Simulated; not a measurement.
# EuZn, a composed functional: a self-consistent calculation at fixed positions

Program: an electronic-structure code (development build), plane waves with its own PAW datasets. The cell is a known structure type with other elements put in, at an estimated volume. It was generated, and needn't be a real material.

## Input

Lengths are in Å, energies in eV and positions fractional. Keys for the starting density, mixing and convergence are left out.

```yaml
crystal:
  lattice:
    - [3.664083, 0.0, 0.0]
    - [0.0, 3.664083, 0.0]
    - [0.0, 0.0, 3.664083]
  atoms:
    - { symbol: Eu, position: [0.0, 0.0, 0.0] }
    - { symbol: Zn, position: [0.5, 0.5, 0.5] }
kpoints:
  mp_grid: { grid: [3, 3, 3], shift: [0, 0, 0] }
magnetization:
  spin_polarized: false
scf:
  occupations: { method: fermi_dirac }
hamiltonian:
  pseudopotentials: { kind: paw }
  xc:
    exchange: pbe
    correlation: pbe
    exx: { coeff: 0.407, omega: 0.217 }
basis:
  ecutwfc: 420
```

## Result

The hybrid ran on the mesh above. Its free energy and density were then corrected to a 5×5×5 mesh, by adding the change that a PBE run showed between the two meshes.

- Free energy: -12081.5956 eV per cell, -6040.7978 eV per atom (its zero depends on the PAW datasets)
- Valence electrons: 29
- Spin: not polarised

Electrons near each atom are the smooth valence density's integral over a sphere (radii in Å: Eu 1.40, Zn 1.40). The spheres may overlap, only waves up to 11 Å⁻¹ are summed, and the values aren't ionic charges.

| Atom | Electrons |
|---|---|
| Eu 1 | 14.51 |
| Zn 2 | 11.25 |

Long-wave Fourier components of the smooth valence density, as its integral over the cell times exp(-iG·r), in electrons:

| h k l | d, Å | Re | Im |
|---|---|---|---|
| 0 0 1 | 3.664 | 1.66 | 0.00 |
| 0 1 0 | 3.664 | 1.66 | 0.00 |
| 1 0 0 | 3.664 | 1.66 | 0.00 |
| 0 1 1 | 2.591 | 15.9 | 0.00 |
| 0 1 -1 | 2.591 | 15.9 | 0.00 |
| 1 0 1 | 2.591 | 15.9 | 0.00 |
| 1 0 -1 | 2.591 | 15.9 | 0.00 |
| 1 1 0 | 2.591 | 15.9 | 0.00 |
| 1 -1 0 | 2.591 | 15.9 | 0.00 |
| 1 1 1 | 2.115 | -0.21 | 0.00 |
| 1 1 -1 | 2.115 | -0.21 | 0.00 |
| 1 -1 1 | 2.115 | -0.21 | 0.00 |
| 1 -1 -1 | 2.115 | -0.21 | 0.00 |
| 0 0 2 | 1.832 | 10.9 | 0.00 |

A later search on this cell and these settings reached a lower state, so the state above isn't the ground state.
